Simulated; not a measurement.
# Rb3F6TlHg, PBE: a self-consistent calculation at fixed positions

Program: an electronic-structure code (development build), plane waves with its own PAW datasets. The cell is a crystal's, with a point defect. It was generated, and needn't be a real material.

## Input

Lengths are in Å, energies in eV and positions fractional. Keys for the starting density, mixing and convergence are left out.

```yaml
crystal:
  lattice:
    - [-0.018076, 6.849523, 0.020622]
    - [6.912355, -0.018076, 0.10052]
    - [3.374559, 3.400833, -4.858676]
  atoms:
    - { symbol: Rb, position: [0.505356, 0.501419, 0.998393] }
    - { symbol: F, position: [0.216592, 0.205399, 0.575723] }
    - { symbol: F, position: [0.801231, 0.798192, 0.409031] }
    - { symbol: Rb, position: [0.745129, 0.248937, 0.502987] }
    - { symbol: Rb, position: [0.248611, 0.74906, 0.498862] }
    - { symbol: F, position: [0.997362, 0.285437, 0.010811] }
    - { symbol: F, position: [0.285959, 0.998082, 0.004747] }
    - { symbol: F, position: [0.002814, 0.711232, 0.996387] }
    - { symbol: F, position: [0.70207, 0.998328, 0.003074] }
    - { symbol: Tl, position: [0.997435, 0.005874, 0.996222] }
    - { symbol: Hg, position: [0.847571, 0.269553, 0.895806] }
kpoints:
  mp_grid: { grid: [3, 3, 4], shift: [0.5, 0.0, 0.0] }
magnetization:
  spin_polarized: false
scf:
  occupations: { method: gaussian, width: 0.0893 }
  lower_state_search: "off"
hamiltonian:
  pseudopotentials: { kind: paw }
  xc: pbe
basis:
  ecutwfc: 420
```

## Result

- Free energy: -39896.6828 eV per cell, -3626.9712 eV per atom (its zero depends on the PAW datasets)
- Energy extrapolated to zero smearing: -39896.6828 eV per cell
- Valence electrons: 102
- k-points at the start of the run: 19
- Spin: not polarised

Electrons near each atom are the smooth valence density's integral over a sphere (radii in Å: Rb 1.40, F 0.96, Tl 1.40, Hg 1.40). The spheres may overlap, only waves up to 11 Å⁻¹ are summed, and the values aren't ionic charges.

| Atom | Electrons |
|---|---|
| Rb 1 | 7.49 |
| F 2 | 6.71 |
| F 3 | 6.72 |
| Rb 4 | 7.48 |
| Rb 5 | 7.48 |
| F 6 | 7.29 |
| F 7 | 6.73 |
| F 8 | 6.72 |
| F 9 | 7.05 |
| Tl 10 | 12.61 |
| Hg 11 | 21.28 |

Long-wave Fourier components of the smooth valence density, as its integral over the cell times exp(-iG·r), in electrons:

| h k l | d, Å | Re | Im |
|---|---|---|---|
| 0 1 0 | 5.734 | 15.3 | -17.3 |
| 1 0 0 | 5.637 | 26.7 | 14.2 |
| 1 0 1 | 5.604 | 15.7 | 17.3 |
| 0 1 1 | 5.578 | 25.2 | -15.0 |
| 0 0 1 | 4.918 | 31.1 | 9.44 |
| 1 -1 0 | 4.878 | -5.01 | 6.92 |
| 1 1 1 | 4.851 | 26.0 | -2.00 |
| 1 1 0 | 3.498 | 17.3 | -9.13 |
| 1 -1 1 | 3.492 | -6.54 | -2.02 |
| 0 2 1 | 3.455 | 23.1 | -5.59 |
| 1 -1 -1 | 3.435 | -0.22 | 13.6 |
| 2 0 1 | 3.425 | 24.1 | 6.34 |
| 1 1 2 | 3.411 | 16.6 | 7.73 |
| 0 1 -1 | 2.996 | -5.38 | -8.25 |

This state isn't known to be the ground state.
